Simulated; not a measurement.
# Pd4Pb2La4, revPBE: a self-consistent calculation at fixed positions

Program: an electronic-structure code (development build), plane waves with its own PAW datasets. The cell matches entry 1532870 of the Crystallography Open Database, at 1.016 times its volume per atom.

## Input

Lengths are in Å, energies in eV and positions fractional. Keys for the starting density, mixing and convergence are left out.

```yaml
crystal:
  lattice:
    - [7.993619, 0.0, 0.0]
    - [0.0, 7.993619, 0.0]
    - [0.0, 0.0, 3.954736]
  atoms:
    - { symbol: Pd, position: [0.3767, 0.8767, 0.0] }
    - { symbol: Pd, position: [0.1233, 0.3767, 0.0] }
    - { symbol: Pd, position: [0.6233, 0.1233, 0.0] }
    - { symbol: Pd, position: [0.8767, 0.6233, 0.0] }
    - { symbol: Pb, position: [0.0, 0.0, 0.0] }
    - { symbol: Pb, position: [0.5, 0.5, 0.0] }
    - { symbol: La, position: [0.1778, 0.6778, 0.5] }
    - { symbol: La, position: [0.3222, 0.1778, 0.5] }
    - { symbol: La, position: [0.8222, 0.3222, 0.5] }
    - { symbol: La, position: [0.6778, 0.8222, 0.5] }
kpoints:
  mp_grid: { grid: [3, 3, 5], shift: [0.0, 0.0, 0.0] }
magnetization:
  spin_polarized: false
scf:
  occupations: { method: fermi_dirac }
  lower_state_search: "off"
hamiltonian:
  pseudopotentials: { kind: paw }
  xc: revpbe
basis:
  ecutwfc: 420
```

## Result

- Free energy: -76784.0378 eV per cell, -7678.4038 eV per atom (its zero depends on the PAW datasets)
- Energy extrapolated to zero smearing: -76783.9200 eV per cell
- Valence electrons: 144
- k-points at the start of the run: 9
- Spin: not polarised

Electrons near each atom are the smooth valence density's integral over a sphere (radii in Å: Pd 1.40, Pb 1.40, La 1.40). The spheres may overlap, only waves up to 11 Å⁻¹ are summed, and the values aren't ionic charges.

| Atom | Electrons |
|---|---|
| Pd 1 | 17.32 |
| Pd 2 | 17.32 |
| Pd 3 | 17.32 |
| Pd 4 | 17.32 |
| Pb 5 | 12.08 |
| Pb 6 | 12.08 |
| La 7 | 8.23 |
| La 8 | 8.23 |
| La 9 | 8.23 |
| La 10 | 8.23 |

Long-wave Fourier components of the smooth valence density, as its integral over the cell times exp(-iG·r), in electrons:

| h k l | d, Å | Re | Im |
|---|---|---|---|
| 1 1 0 | 5.652 | -15.4 | 0.00 |
| 1 -1 0 | 5.652 | -15.4 | 0.00 |
| 0 2 0 | 3.997 | 5.81 | 0.00 |
| 2 0 0 | 3.997 | 5.81 | 0.00 |
| 0 0 1 | 3.955 | 51.4 | 0.00 |
| 1 2 0 | 3.575 | 22.2 | 0.00 |
| 1 -2 0 | 3.575 | -22.2 | 0.00 |
| 2 1 0 | 3.575 | -22.2 | 0.00 |
| 2 -1 0 | 3.575 | 22.2 | 0.00 |
| 1 1 1 | 3.240 | -5.64 | 0.00 |
| 1 1 -1 | 3.240 | -5.64 | 0.00 |
| 1 -1 1 | 3.240 | -5.64 | 0.00 |
| 1 -1 -1 | 3.240 | -5.64 | 0.00 |
| 2 2 0 | 2.826 | 19.5 | 0.00 |

This state isn't known to be the ground state.
